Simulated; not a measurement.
# Ir3PrNi2, PBE: a self-consistent calculation at fixed positions

Program: an electronic-structure code (development build), plane waves with its own PAW datasets. The cell is a known structure type with other elements put in, then strained and with its atoms displaced. It was generated, and needn't be a real material.

## Input

Lengths are in Å, energies in eV and positions fractional. Keys for the starting density, mixing and convergence are left out.

```yaml
crystal:
  lattice:
    - [2.94841, 5.043596, -0.043113]
    - [-2.789132, 4.951637, 0.119392]
    - [-0.09151, 0.0248, 3.332142]
  atoms:
    - { symbol: Ir, position: [0.510922, 0.482496, 0.514768], spin: 1.0 }
    - { symbol: Ir, position: [0.498472, 0.003521, 0.488353], spin: -1.0 }
    - { symbol: Ir, position: [0.003634, 0.51546, 0.484968], spin: 1.0 }
    - { symbol: Pr, position: [0.999935, 0.998039, 0.002581], spin: -2.0 }
    - { symbol: Ni, position: [0.344369, 0.331001, 0.997684], spin: 2.0 }
    - { symbol: Ni, position: [0.650181, 0.686809, 0.988075], spin: -2.0 }
kpoints:
  mp_grid: { grid: [4, 4, 5], shift: [0.5, 0.0, 0.0] }
magnetization:
  spin_polarized: true
scf:
  occupations: { method: fermi_dirac }
hamiltonian:
  pseudopotentials: { kind: paw }
  xc: pbe
basis:
  ecutwfc: 420
```

## Result

- Free energy: -54419.3838 eV per cell, -9069.8973 eV per atom (its zero depends on the PAW datasets)
- Energy extrapolated to zero smearing: -54419.1926 eV per cell
- Valence electrons: 100
- k-points at the start of the run: 40
- Spin: collinear
- Total spin moment of the cell: about -1.5 μB

Electrons near each atom are the smooth valence density's integral over a sphere (radii in Å: Ir 1.40, Pr 1.40, Ni 1.38). The spheres may overlap, only waves up to 11 Å⁻¹ are summed, and the values aren't ionic charges. The spin moments are the program's own, from other spheres that don't overlap.

| Atom | Electrons | Spin moment, μB |
|---|---|---|
| Ir 1 | 16.17 | 0.13 |
| Ir 2 | 16.29 | 0.12 |
| Ir 3 | 16.05 | 0.12 |
| Pr 4 | 10.41 | -2.01 |
| Ni 5 | 18.77 | 0.14 |
| Ni 6 | 18.61 | 0.14 |

Long-wave Fourier components of the smooth valence density, as its integral over the cell times exp(-iG·r), in electrons:

| h k l | d, Å | Re | Im |
|---|---|---|---|
| 1 0 0 | 5.041 | -23.0 | 0.20 |
| 1 1 0 | 4.995 | -20.2 | 3.14 |
| 0 1 0 | 4.901 | -18.5 | 0.42 |
| 0 0 1 | 3.328 | 2.28 | 0.35 |
| 2 1 0 | 2.921 | 22.3 | 1.13 |
| 1 -1 0 | 2.864 | 21.6 | -0.84 |
| 1 2 0 | 2.839 | 21.8 | -5.49 |
| 1 0 -1 | 2.831 | 0.06 | 1.22 |
| 0 1 1 | 2.828 | 2.20 | -0.23 |
| 1 1 1 | 2.791 | 2.15 | 0.70 |
| 1 1 -1 | 2.749 | 0.48 | -2.67 |
| 1 0 1 | 2.726 | -1.78 | -2.38 |
| 0 1 -1 | 2.684 | 2.69 | 2.13 |
| 2 0 0 | 2.521 | 20.0 | -1.60 |

This state isn't known to be the ground state. An open f shell has many self-consistent states, and a run often ends in a higher one.
